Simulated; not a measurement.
# Sr4F7, r2SCAN: a self-consistent calculation at fixed positions

Program: an electronic-structure code (development build), plane waves with its own PAW datasets. The cell is a crystal's, with a point defect. It was generated, and needn't be a real material.

## Input

Lengths are in Å, energies in eV and positions fractional. Keys for the starting density, mixing and convergence are left out.

```yaml
crystal:
  lattice:
    - [-3.041559, 3.080525, 5.839063]
    - [2.845985, -2.889795, 5.645912]
    - [2.794824, 2.836213, -0.001211]
  atoms:
    - { symbol: Sr, position: [0.011633, 0.988099, 0.001718] }
    - { symbol: Sr, position: [0.997664, 0.518973, 0.516731] }
    - { symbol: Sr, position: [0.507356, 0.994974, 0.493479] }
    - { symbol: Sr, position: [0.490691, 0.501802, 0.995545] }
    - { symbol: F, position: [0.117007, 0.125304, 0.479214] }
    - { symbol: F, position: [0.134661, 0.620489, 0.995666] }
    - { symbol: F, position: [0.628143, 0.123872, 0.014216] }
    - { symbol: F, position: [0.632039, 0.628005, 0.520419] }
    - { symbol: F, position: [0.37821, 0.365368, 0.518677] }
    - { symbol: F, position: [0.872394, 0.368529, 0.014865] }
    - { symbol: F, position: [0.876013, 0.873234, 0.503189] }
kpoints:
  mp_grid: { grid: [3, 3, 5], shift: [0.0, 0.5, 0.5] }
magnetization:
  spin_polarized: false
scf:
  occupations: { method: fermi_dirac }
  lower_state_search: "off"
hamiltonian:
  pseudopotentials: { kind: paw }
  xc: r2scan
basis:
  ecutwfc: 500
```

## Result

- Free energy: -19911.7591 eV per cell, -1810.1599 eV per atom (its zero depends on the PAW datasets)
- Energy extrapolated to zero smearing: -19911.7288 eV per cell
- Valence electrons: 89
- k-points at the start of the run: 23
- Spin: not polarised

Electrons near each atom are the smooth valence density's integral over a sphere (radii in Å: Sr 1.40, F 0.96). The spheres may overlap, only waves up to 11 Å⁻¹ are summed, and the values aren't ionic charges.

| Atom | Electrons |
|---|---|
| Sr 1 | 8.08 |
| Sr 2 | 8.07 |
| Sr 3 | 8.05 |
| Sr 4 | 8.06 |
| F 5 | 6.75 |
| F 6 | 6.77 |
| F 7 | 6.75 |
| F 8 | 6.75 |
| F 9 | 6.76 |
| F 10 | 6.74 |
| F 11 | 6.77 |

Long-wave Fourier components of the smooth valence density, as its integral over the cell times exp(-iG·r), in electrons:

| h k l | d, Å | Re | Im |
|---|---|---|---|
| 1 0 0 | 6.922 | 4.88 | 4.59 |
| 0 1 0 | 6.620 | -4.28 | -3.32 |
| 1 1 0 | 5.738 | 0.36 | 7.83 |
| 1 -1 0 | 4.189 | 6.17 | -0.40 |
| 0 0 1 | 3.981 | -6.03 | 0.37 |
| 2 1 0 | 3.543 | 5.70 | -5.78 |
| 1 0 1 | 3.468 | 3.77 | 1.69 |
| 2 0 0 | 3.461 | 20.9 | -6.23 |
| 1 0 -1 | 3.435 | 3.30 | 3.36 |
| 0 1 -1 | 3.430 | -2.80 | -2.08 |
| 1 2 0 | 3.420 | -3.74 | 2.50 |
| 0 1 1 | 3.394 | -6.01 | -7.15 |
| 0 2 0 | 3.310 | 19.5 | -6.00 |
| 1 1 -1 | 3.273 | 22.6 | 5.70 |

This state isn't known to be the ground state.
